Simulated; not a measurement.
# Th2Ti4O12, PBE +U: a self-consistent calculation at fixed positions

Program: an electronic-structure code (development build), plane waves with its own PAW datasets. The cell matches entry 9006639 of the Crystallography Open Database, at 1.048 times its volume per atom.

## Input

Lengths are in Å, energies in eV and positions fractional. Keys for the starting density, mixing and convergence are left out.

```yaml
crystal:
  lattice:
    - [9.96706722, 3.88242353, 0.0]
    - [4.98353361, -1.94121177, 0.0]
    - [3.44237559, 0.0, -6.25647251]
  atoms:
    - { symbol: Th, position: [0.0, 0.0, 0.0] }
    - { symbol: Th, position: [0.5, 0.0, 0.0] }
    - { symbol: Ti, position: [0.4118, 0.8236, 0.6052] }
    - { symbol: Ti, position: [0.9118, 0.8236, 0.6052] }
    - { symbol: Ti, position: [0.0882, 0.1764, 0.3948] }
    - { symbol: Ti, position: [0.5882, 0.1764, 0.3948] }
    - { symbol: O, position: [0.49, 0.98, 0.685] }
    - { symbol: O, position: [0.99, 0.98, 0.685] }
    - { symbol: O, position: [0.01, 0.02, 0.315] }
    - { symbol: O, position: [0.51, 0.02, 0.315] }
    - { symbol: O, position: [0.33, 0.66, 0.885] }
    - { symbol: O, position: [0.83, 0.66, 0.885] }
    - { symbol: O, position: [0.17, 0.34, 0.115] }
    - { symbol: O, position: [0.67, 0.34, 0.115] }
    - { symbol: O, position: [0.1415, 0.283, 0.59] }
    - { symbol: O, position: [0.6415, 0.283, 0.59] }
    - { symbol: O, position: [0.3585, 0.717, 0.41] }
    - { symbol: O, position: [0.8585, 0.717, 0.41] }
kpoints:
  mp_grid: { grid: [3, 5, 3], shift: [0.0, 0.5, 0.5] }
magnetization:
  spin_polarized: true
scf:
  occupations: { method: fermi_dirac, width: 0.0247 }
hamiltonian:
  pseudopotentials: { kind: paw }
  xc: pbe
  hubbard:
    projectors: all-electron-ortho-atomic
    sites: [{ species: Ti, l: d, u_eff: 1.39 }]
basis:
  ecutwfc: 420
```

## Result

- Free energy: -43300.6225 eV per cell, -2405.5901 eV per atom (its zero depends on the PAW datasets)
- Energy extrapolated to zero smearing: -43300.6225 eV per cell
- Valence electrons: 144
- k-points at the start of the run: 23
- Spin: collinear, with every site's spin moment under 0.01 μB

Electrons near each atom are the smooth valence density's integral over a sphere (radii in Å: Th 1.40, Ti 1.40, O 0.95). The spheres may overlap, only waves up to 11 Å⁻¹ are summed, and the values aren't ionic charges.

| Atom | Electrons |
|---|---|
| Th 1 | 8.55 |
| Th 2 | 8.55 |
| Ti 3 | 11.78 |
| Ti 4 | 11.78 |
| Ti 5 | 11.78 |
| Ti 6 | 11.78 |
| O 7 | 5.75 |
| O 8 | 5.75 |
| O 9 | 5.75 |
| O 10 | 5.75 |
| O 11 | 5.74 |
| O 12 | 5.74 |
| O 13 | 5.74 |
| O 14 | 5.74 |
| O 15 | 5.73 |
| O 16 | 5.73 |
| O 17 | 5.73 |
| O 18 | 5.73 |

Long-wave Fourier components of the smooth valence density, as its integral over the cell times exp(-iG·r), in electrons:

| h k l | d, Å | Re | Im |
|---|---|---|---|
| 0 0 1 | 6.256 | -25.9 | 0.00 |
| 2 1 1 | 4.839 | 18.9 | 0.00 |
| 2 1 0 | 4.366 | -16.1 | 0.00 |
| 0 1 0 | 3.548 | 29.4 | 0.00 |
| 2 0 0 | 3.548 | 29.4 | 0.00 |
| 2 1 2 | 3.449 | 36.1 | 0.00 |
| 0 1 1 | 3.383 | -33.4 | 0.00 |
| 2 0 1 | 3.383 | -33.4 | 0.00 |
| 0 0 2 | 3.128 | 13.0 | 0.00 |
| 2 1 -1 | 2.971 | 33.3 | 0.00 |
| 0 1 -1 | 2.855 | 4.16 | 0.00 |
| 2 0 -1 | 2.855 | 4.16 | 0.00 |
| 2 0 2 | 2.614 | -9.85 | 0.00 |
| 0 1 2 | 2.614 | -9.85 | 0.00 |

This state isn't known to be the ground state.
